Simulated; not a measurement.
# NaNbO3, a composed functional: a self-consistent calculation at fixed positions

Program: an electronic-structure code (development build), plane waves with its own PAW datasets. The cell matches entry 5910011 of the Crystallography Open Database, at 1.028 times its volume per atom.

## Input

Lengths are in Å, energies in eV and positions fractional. Keys for the starting density, mixing and convergence are left out.

```yaml
crystal:
  lattice:
    - [3.92638695, 0.0, 0.0]
    - [0.0, 3.92638695, 0.0]
    - [0.0, 0.0, 3.92638695]
  atoms:
    - { symbol: Na, position: [0.0, 0.0, 0.0] }
    - { symbol: Nb, position: [0.5, 0.5, 0.5], spin: 1.0 }
    - { symbol: O, position: [0.5, 0.5, 0.0] }
    - { symbol: O, position: [0.0, 0.5, 0.5] }
    - { symbol: O, position: [0.5, 0.0, 0.5] }
kpoints:
  mp_grid: { grid: [3, 3, 3], shift: [0, 0, 0] }
magnetization:
  spin_polarized: true
scf:
  occupations: { method: fermi_dirac }
hamiltonian:
  pseudopotentials: { kind: paw }
  xc: { exchange: pbe, correlation: pbe, exx: { coeff: 0.259 } }
basis:
  ecutwfc: 420
```

## Result

The hybrid ran on the mesh above. Its free energy and density were then corrected to a 5×5×5 mesh, by adding the change that a PBE run showed between the two meshes.

- Free energy: -7747.7828 eV per cell, -1549.5566 eV per atom (its zero depends on the PAW datasets)
- Valence electrons: 40
- k-points at the start of the run: 4
- Spin: collinear, with every site's spin moment under 0.01 μB

Electrons near each atom are the smooth valence density's integral over a sphere (radii in Å: Na 1.40, Nb 1.40, O 0.95). The spheres may overlap, only waves up to 11 Å⁻¹ are summed, and the values aren't ionic charges.

| Atom | Electrons |
|---|---|
| Na 1 | 8.21 |
| Nb 2 | 12.09 |
| O 3 | 5.83 |
| O 4 | 5.83 |
| O 5 | 5.83 |

Long-wave Fourier components of the smooth valence density, as its integral over the cell times exp(-iG·r), in electrons:

| h k l | d, Å | Re | Im |
|---|---|---|---|
| 0 0 1 | 3.926 | -6.17 | 0.00 |
| 0 1 0 | 3.926 | -6.17 | 0.00 |
| 1 0 0 | 3.926 | -6.17 | 0.00 |
| 0 1 1 | 2.776 | 8.10 | 0.00 |
| 0 1 -1 | 2.776 | 8.10 | 0.00 |
| 1 0 1 | 2.776 | 8.10 | 0.00 |
| 1 0 -1 | 2.776 | 8.10 | 0.00 |
| 1 1 0 | 2.776 | 8.10 | 0.00 |
| 1 -1 0 | 2.776 | 8.10 | 0.00 |
| 1 1 1 | 2.267 | 11.9 | 0.00 |
| 1 1 -1 | 2.267 | 11.9 | 0.00 |
| 1 -1 1 | 2.267 | 11.9 | 0.00 |
| 1 -1 -1 | 2.267 | 11.9 | 0.00 |
| 0 0 2 | 1.963 | 17.8 | 0.00 |

This state isn't known to be the ground state.
